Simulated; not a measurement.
# As4BrGa6K, LDA with spin-orbit coupling: a self-consistent calculation at fixed positions

Program: an electronic-structure code (development build), plane waves with its own PAW datasets. The cell is a known structure type with other elements put in, at an estimated volume. It was generated, and needn't be a real material.

## Input

Lengths are in Å, energies in eV and positions fractional. Keys for the starting density, mixing and convergence are left out.

```yaml
crystal:
  lattice:
    - [2.89796, 5.019411, 0.0]
    - [-2.89796, 5.019411, 0.0]
    - [0.0, 0.0, 9.883918]
  atoms:
    - { symbol: As, position: [0.3333, 0.3334, 0.208] }
    - { symbol: As, position: [0.6666, 0.6667, 0.208] }
    - { symbol: As, position: [0.3333, 0.3334, 0.792] }
    - { symbol: As, position: [0.6667, 0.6667, 0.792] }
    - { symbol: Br, position: [0.0, 0.0, 0.0] }
    - { symbol: Ga, position: [0.5, 0.5, 0.318] }
    - { symbol: Ga, position: [0.5, 0.0, 0.318] }
    - { symbol: Ga, position: [0.0, 0.5, 0.318] }
    - { symbol: Ga, position: [0.0, 0.5, 0.682] }
    - { symbol: Ga, position: [0.5, 0.0, 0.682] }
    - { symbol: Ga, position: [0.5, 0.5, 0.682] }
    - { symbol: K, position: [0.0, 0.0, 0.5] }
kpoints:
  mp_grid: { grid: [4, 4, 2], shift: [0.0, 0.0, 0.0] }
magnetization:
  noncollinear: true
  spin_orbit: true
scf:
  occupations: { method: fermi_dirac }
hamiltonian:
  pseudopotentials: { kind: paw_fr }
  xc: lda
basis:
  ecutwfc: 420
```

## Result

- Free energy: -45509.6709 eV per cell, -3792.4726 eV per atom (its zero depends on the PAW datasets)
- Energy extrapolated to zero smearing: -45509.5706 eV per cell
- Valence electrons: 154
- k-points at the start of the run: 14
- Spin: spinor wavefunctions, with every site's spin moment under 0.01 μB

Electrons near each atom are the smooth valence density's integral over a sphere (radii in Å: As 1.40, Br 1.40, Ga 1.40, K 1.40). The spheres may overlap, only waves up to 11 Å⁻¹ are summed, and the values aren't ionic charges.

| Atom | Electrons |
|---|---|
| As 1 | 15.22 |
| As 2 | 15.22 |
| As 3 | 15.22 |
| As 4 | 15.22 |
| Br 5 | 5.93 |
| Ga 6 | 12.95 |
| Ga 7 | 12.95 |
| Ga 8 | 12.95 |
| Ga 9 | 12.95 |
| Ga 10 | 12.95 |
| Ga 11 | 12.95 |
| K 12 | 7.85 |

Long-wave Fourier components of the smooth valence density, as its integral over the cell times exp(-iG·r), in electrons:

| h k l | d, Å | Re | Im |
|---|---|---|---|
| 0 0 1 | 9.884 | -17.7 | 0.00 |
| 0 1 0 | 5.019 | -35.7 | 0.01 |
| 1 1 0 | 5.019 | -35.7 | 0.00 |
| 1 0 0 | 5.019 | -35.7 | 0.00 |
| 0 0 2 | 4.942 | -75.0 | 0.00 |
| 0 1 1 | 4.475 | 0.85 | 0.00 |
| 0 1 -1 | 4.475 | 0.85 | 0.00 |
| 1 1 1 | 4.475 | 0.85 | -0.01 |
| 1 1 -1 | 4.475 | 0.85 | 0.01 |
| 1 0 1 | 4.475 | 0.85 | 0.01 |
| 1 0 -1 | 4.475 | 0.85 | -0.01 |
| 0 1 2 | 3.522 | 41.6 | -0.01 |
| 0 1 -2 | 3.522 | 41.6 | -0.01 |
| 1 1 2 | 3.522 | 41.5 | -0.01 |

This state isn't known to be the ground state.
